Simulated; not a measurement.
# Se2Si2Ir2, PBE: a self-consistent calculation at fixed positions

Program: an electronic-structure code (development build), plane waves with its own PAW datasets. The cell is a known structure type with other elements put in, then strained and with its atoms displaced. It was generated, and needn't be a real material.

## Input

Lengths are in Å, energies in eV and positions fractional. Keys for the starting density, mixing and convergence are left out.

```yaml
crystal:
  lattice:
    - [3.471572, -0.015537, -0.063094]
    - [-0.015537, 3.512119, 0.015017]
    - [-0.143402, 0.034132, 8.212341]
  atoms:
    - { symbol: Se, position: [0.01612, 0.469999, 0.628982] }
    - { symbol: Se, position: [0.502987, 0.014893, 0.375788] }
    - { symbol: Si, position: [0.00572, 0.988088, 0.99742] }
    - { symbol: Si, position: [0.511244, 0.526043, 0.995482] }
    - { symbol: Ir, position: [0.992484, 0.500508, 0.265006], spin: 1, spin_axis: [-0.17393, 0.85598, -0.48687] }
    - { symbol: Ir, position: [0.503117, 0.980637, 0.72011], spin: 1, spin_axis: [0.05922, 0.92999, -0.36279] }
kpoints:
  mp_grid: { grid: [5, 5, 3], shift: [0.0, 0.5, 0.0] }
magnetization:
  noncollinear: true
  spin_orbit: false
scf:
  occupations: { method: fermi_dirac }
hamiltonian:
  pseudopotentials: { kind: paw }
  xc: pbe
basis:
  ecutwfc: 420
```

## Result

- Free energy: -36078.1955 eV per cell, -6013.0326 eV per atom (its zero depends on the PAW datasets)
- Energy extrapolated to zero smearing: -36078.1350 eV per cell
- Valence electrons: 74
- k-points at the start of the run: 38
- Spin: spinor wavefunctions, with every site's spin moment under 0.01 μB

Electrons near each atom are the smooth valence density's integral over a sphere (radii in Å: Se 1.40, Si 1.40, Ir 1.40). The spheres may overlap, only waves up to 11 Å⁻¹ are summed, and the values aren't ionic charges.

| Atom | Electrons |
|---|---|
| Se 1 | 15.14 |
| Se 2 | 15.05 |
| Si 3 | 3.48 |
| Si 4 | 3.49 |
| Ir 5 | 15.90 |
| Ir 6 | 15.97 |

Long-wave Fourier components of the smooth valence density, as its integral over the cell times exp(-iG·r), in electrons:

| h k l | d, Å | Re | Im |
|---|---|---|---|
| 0 0 1 | 8.208 | -18.7 | 0.26 |
| 0 0 2 | 4.104 | -20.6 | -2.08 |
| 0 1 0 | 3.512 | 0.07 | -1.52 |
| 1 0 0 | 3.470 | -0.05 | -0.17 |
| 0 1 1 | 3.238 | -1.76 | 7.34 |
| 1 0 -1 | 3.238 | -0.04 | 5.60 |
| 0 1 -1 | 3.219 | -0.83 | -2.72 |
| 1 0 1 | 3.156 | 2.51 | -4.20 |
| 0 0 3 | 2.736 | 23.7 | 0.49 |
| 1 0 -2 | 2.697 | 0.17 | 14.6 |
| 0 1 2 | 2.679 | 0.54 | 14.2 |
| 0 1 -2 | 2.658 | 1.66 | -15.6 |
| 1 0 2 | 2.604 | -2.20 | -15.3 |
| 1 -1 0 | 2.479 | -33.4 | 2.69 |

This state isn't known to be the ground state.
